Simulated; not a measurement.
# SnS2, PBE with spin-orbit coupling: a self-consistent calculation at fixed positions

Program: an electronic-structure code (development build), plane waves with its own PAW datasets. The cell is a known structure type with other elements put in, then strained and with its atoms displaced. It was generated, and needn't be a real material.

## Input

Lengths are in Å, energies in eV and positions fractional. Keys for the starting density, mixing and convergence are left out.

```yaml
crystal:
  lattice:
    - [1.829823, 3.176453, 0.025585]
    - [-1.868223, 3.198623, 0.009343]
    - [0.026155, 0.032473, 5.976988]
  atoms:
    - { symbol: Sn, position: [0.010489, 0.994446, 0.99333] }
    - { symbol: S, position: [0.357454, 0.321931, 0.2638] }
    - { symbol: S, position: [0.727876, 0.675219, 0.769228] }
kpoints:
  mp_grid: { grid: [6, 6, 3], shift: [0.5, 0.0, 0.5] }
magnetization:
  noncollinear: true
  spin_orbit: true
scf:
  occupations: { method: fermi_dirac }
hamiltonian:
  pseudopotentials: { kind: paw_fr }
  xc: pbe
basis:
  ecutwfc: 420
```

## Result

- Free energy: -7831.3122 eV per cell, -2610.4374 eV per atom (its zero depends on the PAW datasets)
- Energy extrapolated to zero smearing: -7831.3120 eV per cell
- Valence electrons: 26
- k-points at the start of the run: 54
- Spin: spinor wavefunctions, with every site's spin moment under 0.01 μB

Electrons near each atom are the smooth valence density's integral over a sphere (radii in Å: Sn 1.40, S 1.32). The spheres may overlap, only waves up to 11 Å⁻¹ are summed, and the values aren't ionic charges.

| Atom | Electrons |
|---|---|
| Sn 1 | 12.26 |
| S 2 | 5.21 |
| S 3 | 5.38 |

Long-wave Fourier components of the smooth valence density, as its integral over the cell times exp(-iG·r), in electrons:

| h k l | d, Å | Re | Im |
|---|---|---|---|
| 0 0 1 | 5.976 | 11.9 | 0.40 |
| 0 1 0 | 3.216 | 5.93 | 0.30 |
| 1 1 0 | 3.187 | 4.82 | 0.68 |
| 1 0 0 | 3.182 | 6.25 | 0.06 |
| 0 0 2 | 2.988 | 3.04 | 1.71 |
| 0 1 -1 | 2.834 | 11.9 | 0.42 |
| 0 1 1 | 2.829 | 3.37 | 0.98 |
| 1 1 1 | 2.825 | 11.0 | -1.20 |
| 1 0 1 | 2.824 | 3.59 | 1.41 |
| 1 1 -1 | 2.800 | 4.00 | 0.05 |
| 1 0 -1 | 2.793 | 11.7 | -1.51 |
| 1 0 2 | 2.193 | 6.51 | -0.23 |
| 1 1 2 | 2.192 | 7.41 | -0.39 |
| 0 1 -2 | 2.191 | 7.10 | -0.08 |

This state isn't known to be the ground state.
